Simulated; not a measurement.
# Cr2Se2, r2SCAN +U: a self-consistent calculation at fixed positions

Program: an electronic-structure code (development build), plane waves with its own PAW datasets. The cell is a known structure type with other elements put in, at an estimated volume. It was generated, and needn't be a real material.

## Input

Lengths are in Å, energies in eV and positions fractional. Keys for the starting density, mixing and convergence are left out.

```yaml
crystal:
  lattice:
    - [0.0, 5.49922, 5.49922]
    - [2.74961, 0.0, 2.74961]
    - [2.74961, 2.74961, 0.0]
  atoms:
    - { symbol: Cr, position: [0.0, 0.0, 0.0] }
    - { symbol: Cr, position: [0.5, 0.0, 0.0] }
    - { symbol: Se, position: [0.25, 0.5, 0.5] }
    - { symbol: Se, position: [0.75, 0.5, 0.5] }
kpoints:
  mp_grid: { grid: [3, 6, 6], shift: [0.0, 0.0, 0.0] }
magnetization:
  spin_polarized: true
scf:
  occupations: { method: fermi_dirac, width: 0.0669 }
hamiltonian:
  pseudopotentials: { kind: paw }
  xc: r2scan
  hubbard:
    projectors: all-electron-ortho-atomic
    sites:
      - { species: Cr, l: d, u_eff: 1.09 }
      - { species: Se, l: p, u_eff: 0.0 }
    v: [{ species: [Cr, Se], l: [d, p], v: 1.04, r_cut: 3.3 }]
basis:
  ecutwfc: 500
```

## Result

- Free energy: -17724.3566 eV per cell, -4431.0892 eV per atom (its zero depends on the PAW datasets)
- Energy extrapolated to zero smearing: -17724.3427 eV per cell
- Valence electrons: 60
- k-points at the start of the run: 56 (the crystal's symmetry wasn't imposed)
- Spin: collinear
- Total spin moment of the cell: about 8.0 μB

Electrons near each atom are the smooth valence density's integral over a sphere (radii in Å: Cr 1.40, Se 1.40). The spheres may overlap, only waves up to 11 Å⁻¹ are summed, and the values aren't ionic charges. The spin moments are the program's own, from other spheres that don't overlap.

| Atom | Electrons | Spin moment, μB |
|---|---|---|
| Cr 1 | 12.85 | 3.79 |
| Cr 2 | 12.85 | 3.79 |
| Se 3 | 15.12 | -0.14 |
| Se 4 | 15.12 | -0.14 |

Long-wave Fourier components of the smooth valence density, as the integral over the cell of the density times exp(-iG·r), in electrons:

| h k l | d, Å | Re | Im |
|---|---|---|---|
| 0 0 1 | 3.175 | -3.19 | 0.00 |
| 0 1 0 | 3.175 | -3.19 | 0.00 |
| 2 0 0 | 3.175 | -3.19 | 0.00 |
| 2 1 1 | 3.175 | -3.19 | 0.00 |
| 0 1 1 | 2.750 | 38.2 | 0.00 |
| 2 0 1 | 2.750 | 38.2 | 0.00 |
| 2 1 0 | 2.750 | 38.2 | 0.00 |
| 0 1 -1 | 1.944 | 28.1 | 0.00 |
| 2 0 -1 | 1.944 | 28.1 | 0.00 |
| 2 1 2 | 1.944 | 28.1 | 0.00 |
| 2 2 1 | 1.944 | 28.1 | 0.00 |
| 2 -1 0 | 1.944 | 28.1 | 0.00 |
| 4 1 1 | 1.944 | 28.1 | 0.00 |
| 0 1 2 | 1.658 | -1.88 | 0.00 |

This state isn't known to be the ground state.
